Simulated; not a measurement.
# Li3LaBi2, PBE: a self-consistent calculation at fixed positions

Program: an electronic-structure code (development build), plane waves with its own PAW datasets. The cell matches entry 2020120 of the Crystallography Open Database, at 1.005 times its volume per atom.

## Input

Lengths are in Å, energies in eV and positions fractional. Keys for the starting density, mixing and convergence are left out.

```yaml
crystal:
  lattice:
    - [4.709179, 0.0, 0.0]
    - [-2.35459, 4.078274, 0.0]
    - [0.0, 0.0, 7.556224]
  atoms:
    - { symbol: Li, position: [0.3333, 0.6667, 0.646] }
    - { symbol: Li, position: [0.6667, 0.3333, 0.354] }
    - { symbol: Li, position: [0.0, 0.0, 0.5] }
    - { symbol: La, position: [0.0, 0.0, 0.0] }
    - { symbol: Bi, position: [0.3333, 0.6667, 0.25575] }
    - { symbol: Bi, position: [0.6667, 0.3333, 0.74425] }
kpoints:
  mp_grid: { grid: [5, 5, 3], shift: [0.0, 0.0, 0.5] }
magnetization:
  spin_polarized: false
scf:
  occupations: { method: fermi_dirac, width: 0.0194 }
  lower_state_search: "off"
hamiltonian:
  pseudopotentials: { kind: paw }
  xc: pbe
basis:
  ecutwfc: 420
```

## Result

- Free energy: -31661.7418 eV per cell, -5276.9570 eV per atom (its zero depends on the PAW datasets)
- Energy extrapolated to zero smearing: -31661.7418 eV per cell
- Valence electrons: 50
- k-points at the start of the run: 24
- Spin: not polarised

Electrons near each atom are the smooth valence density's integral over a sphere (radii in Å: Li 1.40, La 1.40, Bi 1.40). The spheres may overlap, only waves up to 11 Å⁻¹ are summed, and the values aren't ionic charges.

| Atom | Electrons |
|---|---|
| Li 1 | 2.73 |
| Li 2 | 2.73 |
| Li 3 | 2.49 |
| La 4 | 8.17 |
| Bi 5 | 13.03 |
| Bi 6 | 13.03 |

Long-wave Fourier components of the smooth valence density, as its integral over the cell times exp(-iG·r), in electrons:

| h k l | d, Å | Re | Im |
|---|---|---|---|
| 0 0 1 | 7.556 | 2.18 | 0.00 |
| 0 1 0 | 4.078 | -4.47 | 0.00 |
| 1 0 0 | 4.078 | -4.47 | 0.00 |
| 1 -1 0 | 4.078 | -4.48 | 0.00 |
| 0 0 2 | 3.778 | -13.2 | 0.00 |
| 0 1 1 | 3.589 | 18.3 | 0.00 |
| 0 1 -1 | 3.589 | -8.81 | 0.00 |
| 1 0 1 | 3.589 | -8.81 | 0.00 |
| 1 0 -1 | 3.589 | 18.3 | 0.00 |
| 1 -1 1 | 3.589 | 18.3 | 0.00 |
| 1 -1 -1 | 3.589 | -8.80 | 0.00 |
| 0 1 2 | 2.772 | 14.9 | 0.00 |
| 0 1 -2 | 2.772 | 10.7 | 0.00 |
| 1 0 2 | 2.772 | 10.7 | 0.00 |

This state isn't known to be the ground state.
